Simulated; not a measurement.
# CoSe4Sn2, PBE with spin-orbit coupling: a self-consistent calculation at fixed positions

Program: an electronic-structure code (development build), plane waves with its own PAW datasets. The cell is a known structure type with other elements put in, at an estimated volume. It was generated, and needn't be a real material.

## Input

Lengths are in Å, energies in eV and positions fractional. Keys for the starting density, mixing and convergence are left out.

```yaml
crystal:
  lattice:
    - [0.0, 3.614803, 0.0]
    - [4.075539, -1.807401, 5.694247]
    - [3.144691, 0.0, -5.694247]
  atoms:
    - { symbol: Co, position: [0.0, 0.0, 0.0], spin: 3, spin_axis: [0.48344, 0.0, -0.87538] }
    - { symbol: Se, position: [0.3622, 0.7244, 0.0228] }
    - { symbol: Se, position: [0.6378, 0.2756, 0.9772] }
    - { symbol: Se, position: [0.1045, 0.209, 0.4411] }
    - { symbol: Se, position: [0.8955, 0.791, 0.5589] }
    - { symbol: Sn, position: [0.2569, 0.5138, 0.3095] }
    - { symbol: Sn, position: [0.7431, 0.4862, 0.6905] }
kpoints:
  mp_grid: { grid: [5, 3, 3], shift: [0.0, 0.0, 0.0] }
magnetization:
  noncollinear: true
  spin_orbit: true
scf:
  occupations: { method: fermi_dirac, width: 0.0227 }
hamiltonian:
  pseudopotentials: { kind: paw_fr }
  xc: pbe
basis:
  ecutwfc: 420
```

## Result

- Free energy: -39055.7225 eV per cell, -5579.3889 eV per atom (its zero depends on the PAW datasets)
- Energy extrapolated to zero smearing: -39055.7206 eV per cell
- Valence electrons: 109
- k-points at the start of the run: 23
- Spin: spinor wavefunctions
- Total spin moment of the cell: about (1.4, 0.1, -1.2) μB

Electrons near each atom are the smooth valence density's integral over a sphere (radii in Å: Co 1.39, Se 1.40, Sn 1.40). The spheres may overlap, only waves up to 11 Å⁻¹ are summed, and the values aren't ionic charges. The spin moments are the program's own, under a smooth weight round each atom that overlaps its neighbours', so an atom can show some of a neighbour's spin and they needn't add up to the total.

| Atom | Electrons | Spin moment (x, y, z), μB |
|---|---|---|
| Co 1 | 16.20 | 1.32, 0.07, -1.18 |
| Se 2 | 15.04 | 0.04, 0.00, -0.03 |
| Se 3 | 15.04 | 0.04, 0.00, -0.03 |
| Se 4 | 15.11 | -0.01, 0.00, 0.01 |
| Se 5 | 15.11 | -0.01, 0.00, 0.01 |
| Sn 6 | 12.37 | -0.01, 0.00, 0.01 |
| Sn 7 | 12.37 | -0.01, 0.00, 0.01 |

Long-wave Fourier components of the smooth valence density, as its integral over the cell times exp(-iG·r), in electrons:

| h k l | d, Å | Re | Im |
|---|---|---|---|
| 0 1 0 | 6.320 | -5.50 | 0.00 |
| 0 0 1 | 5.871 | 8.65 | 0.00 |
| 0 1 -1 | 5.694 | 16.7 | 0.00 |
| 0 1 1 | 3.598 | 7.28 | 0.00 |
| 0 2 -1 | 3.477 | 12.1 | 0.00 |
| 1 0 0 | 3.475 | 16.0 | 0.00 |
| 1 -1 0 | 3.475 | 16.0 | 0.00 |
| 0 1 -2 | 3.250 | 6.19 | 0.00 |
| 0 2 0 | 3.160 | -11.4 | 0.00 |
| 1 0 -1 | 3.159 | 5.29 | 0.00 |
| 1 -1 1 | 3.159 | 5.29 | 0.00 |
| 0 0 2 | 2.936 | 37.2 | 0.00 |
| 0 2 -2 | 2.847 | -38.6 | 0.00 |
| 1 0 1 | 2.847 | -37.8 | 0.00 |

This state isn't known to be the ground state.
